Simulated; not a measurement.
# AuMg, r2SCAN: a self-consistent calculation at fixed positions

Program: an electronic-structure code (development build), plane waves with its own PAW datasets. The cell is a known structure type with other elements put in, then strained and with its atoms displaced. It was generated, and needn't be a real material.

## Input

Lengths are in Å, energies in eV and positions fractional. Keys for the starting density, mixing and convergence are left out.

```yaml
crystal:
  lattice:
    - [3.191722, 0.022398, -0.045164]
    - [0.022398, 3.219194, 0.06999]
    - [-0.045164, 0.06999, 3.287408]
  atoms:
    - { symbol: Au, position: [0.954591, 0.922149, 0.977987] }
    - { symbol: Mg, position: [0.494705, 0.470062, 0.419189] }
kpoints:
  mp_grid: { grid: [6, 6, 6], shift: [0.5, 0.5, 0.0] }
magnetization:
  spin_polarized: false
scf:
  occupations: { method: fermi_dirac }
  lower_state_search: "off"
hamiltonian:
  pseudopotentials: { kind: paw }
  xc: r2scan
basis:
  ecutwfc: 500
```

## Result

- Free energy: -15090.9461 eV per cell, -7545.4731 eV per atom (its zero depends on the PAW datasets)
- Energy extrapolated to zero smearing: -15090.9375 eV per cell
- Valence electrons: 29
- k-points at the start of the run: 108
- Spin: not polarised

Electrons near each atom are the smooth valence density's integral over a sphere (radii in Å: Au 1.40, Mg 1.40). The spheres may overlap, only waves up to 11 Å⁻¹ are summed, and the values aren't ionic charges.

| Atom | Electrons |
|---|---|
| Au 1 | 17.98 |
| Mg 2 | 9.21 |

Long-wave Fourier components of the smooth valence density, as its integral over the cell times exp(-iG·r), in electrons:

| h k l | d, Å | Re | Im |
|---|---|---|---|
| 0 0 1 | 3.284 | 6.09 | -1.89 |
| 0 1 0 | 3.217 | 3.79 | 4.52 |
| 1 0 0 | 3.191 | 4.58 | 3.26 |
| 0 1 1 | 2.349 | 12.1 | 9.28 |
| 1 0 -1 | 2.321 | 14.3 | -1.56 |
| 1 1 0 | 2.282 | 12.2 | 7.37 |
| 1 0 1 | 2.257 | 13.0 | 6.65 |
| 0 1 -1 | 2.250 | 13.7 | 0.97 |
| 1 -1 0 | 2.249 | 14.3 | -2.65 |
| 1 -1 -1 | 1.900 | 1.64 | 1.28 |
| 1 1 1 | 1.883 | -0.28 | 1.30 |
| 1 1 -1 | 1.865 | -0.31 | 5.23 |
| 1 -1 1 | 1.813 | 0.78 | -2.25 |
| 0 0 2 | 1.642 | 7.20 | 5.54 |

This state isn't known to be the ground state.
